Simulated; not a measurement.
# SrTl, r2SCAN: a self-consistent calculation at fixed positions

Program: an electronic-structure code (development build), plane waves with its own PAW datasets. The cell is strained, with displaced atoms. It was generated, and needn't be a real material.

## Input

Lengths are in Å, energies in eV and positions fractional. Keys for the starting density, mixing and convergence are left out.

```yaml
crystal:
  lattice:
    - [4.066585, 0.047968, -0.01551]
    - [0.047968, 4.074201, -0.031768]
    - [-0.01551, -0.031768, 4.103153]
  atoms:
    - { symbol: Sr, position: [0.071767, 0.998991, 0.971686] }
    - { symbol: Tl, position: [0.60039, 0.48653, 0.444255] }
kpoints:
  mp_grid: { grid: [5, 5, 5], shift: [0.5, 0.0, 0.5] }
magnetization:
  spin_polarized: false
scf:
  occupations: { method: fermi_dirac }
  lower_state_search: "off"
hamiltonian:
  pseudopotentials: { kind: paw }
  xc: r2scan
basis:
  ecutwfc: 500
```

## Result

- Free energy: -15014.7353 eV per cell, -7507.3676 eV per atom (its zero depends on the PAW datasets)
- Energy extrapolated to zero smearing: -15014.7197 eV per cell
- Valence electrons: 23
- k-points at the start of the run: 63
- Spin: not polarised

Electrons near each atom are the smooth valence density's integral over a sphere (radii in Å: Sr 1.40, Tl 1.40). The spheres may overlap, only waves up to 11 Å⁻¹ are summed, and the values aren't ionic charges.

| Atom | Electrons |
|---|---|
| Sr 1 | 8.00 |
| Tl 2 | 11.32 |

Long-wave Fourier components of the smooth valence density, as its integral over the cell times exp(-iG·r), in electrons:

| h k l | d, Å | Re | Im |
|---|---|---|---|
| 0 0 1 | 4.103 | -2.47 | -2.04 |
| 0 1 0 | 4.073 | -2.93 | -0.73 |
| 1 0 0 | 4.066 | -1.78 | 2.67 |
| 0 1 -1 | 2.913 | 10.8 | -2.51 |
| 1 1 0 | 2.912 | 9.69 | -5.37 |
| 1 0 -1 | 2.898 | 7.22 | -8.08 |
| 1 0 1 | 2.877 | 10.5 | -2.99 |
| 0 1 1 | 2.869 | 10.2 | 3.56 |
| 1 -1 0 | 2.844 | 8.74 | -6.15 |
| 1 1 -1 | 2.393 | -0.37 | 1.97 |
| 1 1 1 | 2.357 | -1.64 | 0.08 |
| 1 -1 1 | 2.344 | -1.40 | 0.84 |
| 1 -1 -1 | 2.331 | 0.30 | 2.32 |
| 0 0 2 | 2.051 | 5.36 | 3.44 |

This state isn't known to be the ground state.
